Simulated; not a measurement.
# Eu4S8Ge2, r2SCAN: a self-consistent calculation at fixed positions

Program: an electronic-structure code (development build), plane waves with its own PAW datasets. The cell is a crystal's, with a point defect. It was generated, and needn't be a real material.

## Input

Lengths are in Å, energies in eV and positions fractional. Keys for the starting density, mixing and convergence are left out.

```yaml
crystal:
  lattice:
    - [6.741441, 0.023667, -0.181507]
    - [0.023975, 6.776997, -0.11508]
    - [-2.737001, -0.139105, 7.746547]
  atoms:
    - { symbol: Eu, position: [0.710738, 0.236803, 0.043041] }
    - { symbol: Eu, position: [0.252776, 0.723799, 0.957825] }
    - { symbol: Eu, position: [0.755375, 0.211269, 0.535782] }
    - { symbol: Eu, position: [0.250431, 0.735687, 0.424705] }
    - { symbol: S, position: [0.092844, 0.246831, 0.339524] }
    - { symbol: S, position: [0.898195, 0.775052, 0.610012] }
    - { symbol: S, position: [0.053672, 0.252343, 0.9003] }
    - { symbol: S, position: [0.942879, 0.769545, 0.115532] }
    - { symbol: S, position: [0.543686, 0.453637, 0.255465] }
    - { symbol: S, position: [0.480595, 0.015003, 0.728175] }
    - { symbol: S, position: [0.233814, 0.284296, 0.178758] }
    - { symbol: Ge, position: [0.74909, 0.724316, 0.832207] }
    - { symbol: S, position: [0.462254, 0.988852, 0.224175] }
    - { symbol: Ge, position: [0.540919, 0.485557, 0.742893] }
kpoints:
  mp_grid: { grid: [3, 3, 3], shift: [0.0, 0.0, 0.0] }
magnetization:
  spin_polarized: false
scf:
  occupations: { method: gaussian, width: 0.0227 }
  lower_state_search: standard
hamiltonian:
  pseudopotentials: { kind: paw }
  xc: r2scan
total_charge: -1
basis:
  ecutwfc: 500
```

## Result

- Free energy: -50947.8165 eV per cell, -3639.1297 eV per atom (its zero depends on the PAW datasets)
- Energy extrapolated to zero smearing: -50947.8099 eV per cell
- Valence electrons: 145
- k-points at the start of the run: 14
- Spin: not polarised

Electrons near each atom are the smooth valence density's integral over a sphere (radii in Å: Eu 1.40, S 1.32, Ge 1.40). The spheres may overlap, only waves up to 11 Å⁻¹ are summed, and the values aren't ionic charges.

| Atom | Electrons |
|---|---|
| Eu 1 | 14.72 |
| Eu 2 | 14.67 |
| Eu 3 | 14.66 |
| Eu 4 | 14.68 |
| S 5 | 5.68 |
| S 6 | 5.30 |
| S 7 | 5.41 |
| S 8 | 5.46 |
| S 9 | 5.44 |
| S 10 | 5.29 |
| S 11 | 5.83 |
| Ge 12 | 13.32 |
| S 13 | 5.39 |
| Ge 14 | 13.35 |

Long-wave Fourier components of the smooth valence density, as its integral over the cell times exp(-iG·r), in electrons:

| h k l | d, Å | Re | Im |
|---|---|---|---|
| 0 0 1 | 7.667 | 10.4 | 9.35 |
| 0 1 0 | 6.774 | -8.17 | 5.07 |
| 1 0 0 | 6.296 | -12.5 | 10.5 |
| 1 0 -1 | 6.042 | 20.6 | 9.60 |
| 0 1 -1 | 5.163 | 8.69 | 11.6 |
| 0 1 1 | 4.994 | -16.4 | -4.87 |
| 1 -1 0 | 4.623 | -19.7 | -2.94 |
| 1 1 0 | 4.600 | 35.3 | 5.24 |
| 1 1 -1 | 4.558 | -10.0 | 1.63 |
| 1 -1 -1 | 4.461 | 1.17 | -19.8 |
| 1 0 1 | 4.185 | -20.0 | -6.40 |
| 1 0 -2 | 3.966 | -0.66 | -4.94 |
| 0 0 2 | 3.833 | 7.88 | 7.28 |
| 1 -1 1 | 3.596 | 7.11 | 12.7 |

This state isn't known to be the ground state.
